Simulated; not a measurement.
# Cs3In2Br2O5, a composed functional: a self-consistent calculation at fixed positions

Program: an electronic-structure code (development build), plane waves with its own PAW datasets. The cell is a known structure type with other elements put in, at an estimated volume. It was generated, and needn't be a real material.

## Input

Lengths are in Å, energies in eV and positions fractional. Keys for the starting density, mixing and convergence are left out.

```yaml
crystal:
  lattice:
    - [0.0, 4.386294, 0.0]
    - [4.386294, 0.0, 0.0]
    - [2.193147, 2.193147, -13.327751]
  atoms:
    - { symbol: Cs, position: [0.5, 0.5, 0.0] }
    - { symbol: Cs, position: [0.3448, 0.3448, 0.3104] }
    - { symbol: Cs, position: [0.6552, 0.6552, 0.6896] }
    - { symbol: In, position: [0.0794, 0.0794, 0.8412] }
    - { symbol: In, position: [0.9206, 0.9206, 0.1588] }
    - { symbol: Br, position: [0.2048, 0.2048, 0.5904] }
    - { symbol: Br, position: [0.7952, 0.7952, 0.4096] }
    - { symbol: O, position: [0.5896, 0.0896, 0.8208] }
    - { symbol: O, position: [0.0896, 0.5896, 0.8208] }
    - { symbol: O, position: [0.4104, 0.9104, 0.1792] }
    - { symbol: O, position: [0.9104, 0.4104, 0.1792] }
    - { symbol: O, position: [0.0, 0.0, 0.0] }
kpoints:
  mp_grid: { grid: [4, 4, 2], shift: [0.0, 0.0, 0.5] }
magnetization:
  spin_polarized: false
scf:
  occupations: { method: fermi_dirac }
  lower_state_search: "off"
hamiltonian:
  pseudopotentials: { kind: paw }
  xc: { exchange: r2scan, correlation: pbe }
basis:
  ecutwfc: 500
```

## Result

- Free energy: -36707.3952 eV per cell, -3058.9496 eV per atom (its zero depends on the PAW datasets)
- Energy extrapolated to zero smearing: -36707.1158 eV per cell
- Valence electrons: 97
- k-points at the start of the run: 10
- Spin: not polarised

Electrons near each atom are the smooth valence density's integral over a sphere (radii in Å: Cs 1.40, In 1.40, Br 1.40, O 0.95). The spheres may overlap, only waves up to 11 Å⁻¹ are summed, and the values aren't ionic charges.

| Atom | Electrons |
|---|---|
| Cs 1 | 6.72 |
| Cs 2 | 6.75 |
| Cs 3 | 6.75 |
| In 4 | 11.38 |
| In 5 | 11.38 |
| Br 6 | 6.03 |
| Br 7 | 6.03 |
| O 8 | 5.56 |
| O 9 | 5.56 |
| O 10 | 5.56 |
| O 11 | 5.56 |
| O 12 | 5.62 |

Long-wave Fourier components of the smooth valence density, as its integral over the cell times exp(-iG·r), in electrons:

| h k l | d, Å | Re | Im |
|---|---|---|---|
| 0 0 1 | 13.328 | 20.6 | 0.00 |
| 0 0 2 | 6.664 | -16.1 | 0.00 |
| 0 0 3 | 4.443 | -18.4 | 0.00 |
| 0 1 0 | 4.328 | 13.7 | 0.00 |
| 0 1 1 | 4.328 | 13.7 | 0.00 |
| 1 0 0 | 4.328 | 13.7 | 0.00 |
| 1 0 1 | 4.328 | 13.7 | 0.00 |
| 0 1 2 | 3.933 | 4.60 | 0.00 |
| 0 1 -1 | 3.933 | 4.60 | 0.00 |
| 1 0 2 | 3.933 | 4.60 | 0.00 |
| 1 0 -1 | 3.933 | 4.60 | 0.00 |
| 0 1 3 | 3.387 | -6.17 | 0.00 |
| 0 1 -2 | 3.387 | -6.17 | 0.00 |
| 1 0 3 | 3.387 | -6.17 | 0.00 |

This state isn't known to be the ground state.
